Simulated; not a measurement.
# Bi4Pr2Br2O8, LDA +U: a self-consistent calculation at fixed positions

Program: an electronic-structure code (development build), plane waves with its own PAW datasets. The cell matches entry 1526509 of the Crystallography Open Database, at 0.984 times its volume per atom.

## Input

Lengths are in Å, energies in eV and positions fractional. Keys for the starting density, mixing and convergence are left out.

```yaml
crystal:
  lattice:
    - [3.91675908, 3.91675908, 0.0]
    - [0.0, 3.91675908, 9.18237537]
    - [3.91675908, 0.0, 9.18237537]
  atoms:
    - { symbol: Bi, position: [0.1383, 0.3617, 0.3617] }
    - { symbol: Bi, position: [0.6383, 0.8617, 0.8617] }
    - { symbol: Bi, position: [0.3617, 0.1383, 0.1383] }
    - { symbol: Bi, position: [0.8617, 0.6383, 0.6383] }
    - { symbol: Pr, position: [0.0, 0.0, 0.0], spin: 2.0 }
    - { symbol: Pr, position: [0.5, 0.5, 0.5], spin: -2.0 }
    - { symbol: Br, position: [0.25, 0.75, 0.75] }
    - { symbol: Br, position: [0.75, 0.25, 0.25] }
    - { symbol: O, position: [0.33, 0.67, 0.17] }
    - { symbol: O, position: [0.83, 0.17, 0.67] }
    - { symbol: O, position: [0.33, 0.17, 0.67] }
    - { symbol: O, position: [0.83, 0.67, 0.17] }
    - { symbol: O, position: [0.17, 0.83, 0.33] }
    - { symbol: O, position: [0.67, 0.33, 0.83] }
    - { symbol: O, position: [0.17, 0.33, 0.83] }
    - { symbol: O, position: [0.67, 0.83, 0.33] }
kpoints:
  mp_grid: { grid: [4, 4, 4], shift: [0.0, 0.0, 0.0] }
magnetization:
  spin_polarized: true
scf:
  occupations: { method: gaussian, width: 0.0101 }
hamiltonian:
  pseudopotentials: { kind: paw }
  xc: lda
  hubbard:
    projectors: all-electron-ortho-atomic
    sites:
      - { species: Pr, l: f, u_eff: 6.14 }
      - { species: O, l: p, u_eff: 3.99 }
basis:
  ecutwfc: 420
```

## Result

- Free energy: -71673.5307 eV per cell, -4479.5957 eV per atom (its zero depends on the PAW datasets)
- Energy extrapolated to zero smearing: -71673.5307 eV per cell
- Valence electrons: 148
- k-points at the start of the run: 36 (the crystal's symmetry wasn't imposed)
- Spin: collinear
- Total spin moment of the cell: about 0.0 μB

Electrons near each atom are the smooth valence density's integral over a sphere (radii in Å: Bi 1.40, Pr 1.40, Br 1.40, O 0.95). The spheres may overlap, only waves up to 11 Å⁻¹ are summed, and the values aren't ionic charges. The spin moments are the program's own, from other spheres that don't overlap.

| Atom | Electrons | Spin moment, μB |
|---|---|---|
| Bi 1 | 12.71 | 0.00 |
| Bi 2 | 12.71 | 0.00 |
| Bi 3 | 12.71 | 0.00 |
| Bi 4 | 12.71 | 0.00 |
| Pr 5 | 10.37 | 1.91 |
| Pr 6 | 10.37 | -1.91 |
| Br 7 | 6.04 | 0.00 |
| Br 8 | 6.04 | 0.00 |
| O 9 | 5.72 | 0.00 |
| O 10 | 5.72 | 0.00 |
| O 11 | 5.72 | 0.00 |
| O 12 | 5.72 | 0.00 |
| O 13 | 5.72 | 0.00 |
| O 14 | 5.72 | 0.00 |
| O 15 | 5.72 | 0.00 |
| O 16 | 5.72 | 0.00 |

Long-wave Fourier components of the smooth valence density, as its integral over the cell times exp(-iG·r), in electrons:

| h k l | d, Å | Re | Im |
|---|---|---|---|
| 0 1 1 | 9.182 | 26.5 | 0.00 |
| 0 2 2 | 4.591 | -32.6 | 0.00 |
| 1 0 1 | 3.917 | -15.4 | 0.00 |
| 1 1 0 | 3.917 | -15.4 | 0.00 |
| 1 0 -1 | 3.603 | 12.8 | 0.00 |
| 1 1 2 | 3.603 | 12.8 | 0.00 |
| 1 2 1 | 3.603 | 12.8 | 0.00 |
| 1 -1 0 | 3.603 | 12.8 | 0.00 |
| 0 3 3 | 3.061 | -15.6 | 0.00 |
| 1 2 3 | 2.980 | 46.1 | 0.00 |
| 1 3 2 | 2.980 | 46.1 | 0.00 |
| 1 -2 -1 | 2.980 | 46.1 | 0.00 |
| 1 -1 -2 | 2.980 | 46.1 | 0.00 |
| 0 1 -1 | 2.770 | 8.92 | 0.00 |

This state isn't known to be the ground state. An open f shell has many self-consistent states, and a run often ends in a higher one.
